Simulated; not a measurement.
# Y2Mn2O6, r2SCAN: a self-consistent calculation at fixed positions

Program: an electronic-structure code (development build), plane waves with its own PAW datasets. The cell is strained, with displaced atoms. It was generated, and needn't be a real material.

## Input

Lengths are in Å, energies in eV and positions fractional. Keys for the starting density, mixing and convergence are left out.

```yaml
crystal:
  lattice:
    - [1.792721, 3.027404, -0.02027]
    - [-3.60549, 0.011569, 0.022528]
    - [-0.070459, -0.032525, 11.185135]
  atoms:
    - { symbol: "Y", position: [0.022877, 0.004038, 0.999576] }
    - { symbol: "Y", position: [0.993877, 0.990313, 0.498526] }
    - { symbol: Mn, position: [0.658335, 0.335086, 0.252967] }
    - { symbol: Mn, position: [0.34718, 0.677052, 0.748093] }
    - { symbol: O, position: [0.98328, 0.990169, 0.24582] }
    - { symbol: O, position: [0.006475, 0.999802, 0.748669] }
    - { symbol: O, position: [0.652437, 0.342585, 0.081673] }
    - { symbol: O, position: [0.35394, 0.700855, 0.587224] }
    - { symbol: O, position: [0.644775, 0.332751, 0.413073] }
    - { symbol: O, position: [0.340763, 0.678689, 0.912166] }
kpoints:
  mp_grid: { grid: [6, 6, 2], shift: [0.0, 0.5, 0.5] }
magnetization:
  spin_polarized: true
scf:
  occupations: { method: methfessel_paxton, width: 0.0136 }
hamiltonian:
  pseudopotentials: { kind: paw }
  xc: r2scan
basis:
  ecutwfc: 500
```

## Result

- Free energy: -18953.0694 eV per cell, -1895.3069 eV per atom (its zero depends on the PAW datasets)
- Energy extrapolated to zero smearing: -18953.0694 eV per cell
- Valence electrons: 88
- k-points at the start of the run: 36
- Spin: collinear
- Total spin moment of the cell: about -0.1 μB

Electrons near each atom are the smooth valence density's integral over a sphere (radii in Å: Y 1.40, Mn 1.40, O 0.95). The spheres may overlap, only waves up to 11 Å⁻¹ are summed, and the values aren't ionic charges. The spin moments are the program's own, from other spheres that don't overlap.

| Atom | Electrons | Spin moment, μB |
|---|---|---|
| Y 1 | 9.08 | 0.00 |
| Y 2 | 9.05 | 0.00 |
| Mn 3 | 15.06 | -3.16 |
| Mn 4 | 15.21 | 3.13 |
| O 5 | 5.69 | -0.07 |
| O 6 | 5.69 | 0.05 |
| O 7 | 5.83 | -0.01 |
| O 8 | 5.86 | 0.03 |
| O 9 | 5.87 | -0.03 |
| O 10 | 5.84 | 0.03 |

Long-wave Fourier components of the smooth valence density, as its integral over the cell times exp(-iG·r), in electrons:

| h k l | d, Å | Re | Im |
|---|---|---|---|
| 0 0 1 | 11.184 | -0.21 | 0.15 |
| 0 0 2 | 5.592 | -9.85 | 0.17 |
| 0 0 3 | 3.728 | 1.24 | -0.15 |
| 0 1 0 | 3.108 | 1.99 | 1.57 |
| 1 -1 0 | 3.090 | 1.92 | -1.81 |
| 1 0 0 | 3.033 | -2.54 | -0.19 |
| 0 1 1 | 3.001 | -26.7 | 0.78 |
| 1 -1 -1 | 2.989 | 26.5 | 0.91 |
| 0 1 -1 | 2.989 | 25.6 | -1.86 |
| 1 -1 1 | 2.968 | -25.5 | -1.72 |
| 1 0 -1 | 2.932 | -24.4 | -0.68 |
| 1 0 1 | 2.923 | 25.5 | -1.26 |
| 0 0 4 | 2.796 | 28.3 | 0.22 |
| 0 1 2 | 2.726 | 7.42 | -1.05 |

This state isn't known to be the ground state.
